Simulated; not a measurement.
# Cu8Na2Hg2, PBE: a self-consistent calculation at fixed positions

Program: an electronic-structure code (development build), plane waves with its own PAW datasets. The cell is disordered. It was generated, and needn't be a real material.

## Input

Lengths are in Å, energies in eV and positions fractional. Keys for the starting density, mixing and convergence are left out.

```yaml
crystal:
  lattice:
    - [5.479792, -0.095135, 0.977918]
    - [-2.097674, 6.451321, -0.506867]
    - [-0.861134, -0.13359, 6.33571]
  atoms:
    - { symbol: Cu, position: [0.551339, 0.838226, 0.995541] }
    - { symbol: Cu, position: [0.748079, 0.640922, 0.325767] }
    - { symbol: Cu, position: [0.814248, 0.930958, 0.639407] }
    - { symbol: Cu, position: [0.258098, 0.13733, 0.803857] }
    - { symbol: Cu, position: [0.255986, 0.786671, 0.609397] }
    - { symbol: Cu, position: [0.641579, 0.455182, 0.680171] }
    - { symbol: Cu, position: [0.637022, 0.321171, 0.057752] }
    - { symbol: Cu, position: [0.947486, 0.71171, 0.939708] }
    - { symbol: Na, position: [0.187994, 0.455571, 0.111799] }
    - { symbol: Na, position: [0.126487, 0.025836, 0.250994] }
    - { symbol: Hg, position: [0.615318, 0.144965, 0.416144] }
    - { symbol: Hg, position: [0.099117, 0.357387, 0.542478] }
kpoints:
  mp_grid: { grid: [4, 3, 3], shift: [0.5, 0.0, 0.5] }
magnetization:
  spin_polarized: false
scf:
  occupations: { method: fermi_dirac }
  lower_state_search: "off"
hamiltonian:
  pseudopotentials: { kind: paw }
  xc: pbe
basis:
  ecutwfc: 420
```

## Result

- Free energy: -83596.5098 eV per cell, -6966.3758 eV per atom (its zero depends on the PAW datasets)
- Energy extrapolated to zero smearing: -83596.4440 eV per cell
- Valence electrons: 210
- k-points at the start of the run: 18
- Spin: not polarised

Electrons near each atom are the smooth valence density's integral over a sphere (radii in Å: Cu 1.40, Na 1.40, Hg 1.40). The spheres may overlap, only waves up to 11 Å⁻¹ are summed, and the values aren't ionic charges.

| Atom | Electrons |
|---|---|
| Cu 1 | 18.12 |
| Cu 2 | 18.24 |
| Cu 3 | 18.35 |
| Cu 4 | 18.36 |
| Cu 5 | 18.18 |
| Cu 6 | 18.36 |
| Cu 7 | 18.34 |
| Cu 8 | 18.33 |
| Na 9 | 8.33 |
| Na 10 | 8.42 |
| Hg 11 | 18.71 |
| Hg 12 | 18.63 |

Long-wave Fourier components of the smooth valence density, as its integral over the cell times exp(-iG·r), in electrons:

| h k l | d, Å | Re | Im |
|---|---|---|---|
| 0 1 0 | 6.410 | 0.87 | 4.91 |
| 0 0 1 | 6.385 | -10.4 | 25.0 |
| 1 0 0 | 5.248 | -7.54 | 24.6 |
| 1 -1 0 | 4.942 | 7.33 | -29.4 |
| 0 1 -1 | 4.618 | 1.91 | 1.29 |
| 0 1 1 | 4.434 | -8.89 | 21.4 |
| 1 0 1 | 4.107 | 6.77 | 6.76 |
| 1 -1 1 | 4.018 | 8.41 | -7.65 |
| 1 0 -1 | 4.003 | -27.6 | -4.58 |
| 1 -1 -1 | 3.807 | 0.38 | -25.6 |
| 1 1 0 | 3.528 | -15.2 | 0.29 |
| 1 -2 0 | 3.257 | 6.49 | 14.4 |
| 0 2 0 | 3.205 | -19.6 | 16.3 |
| 0 0 2 | 3.192 | 19.4 | -20.0 |

This state isn't known to be the ground state.
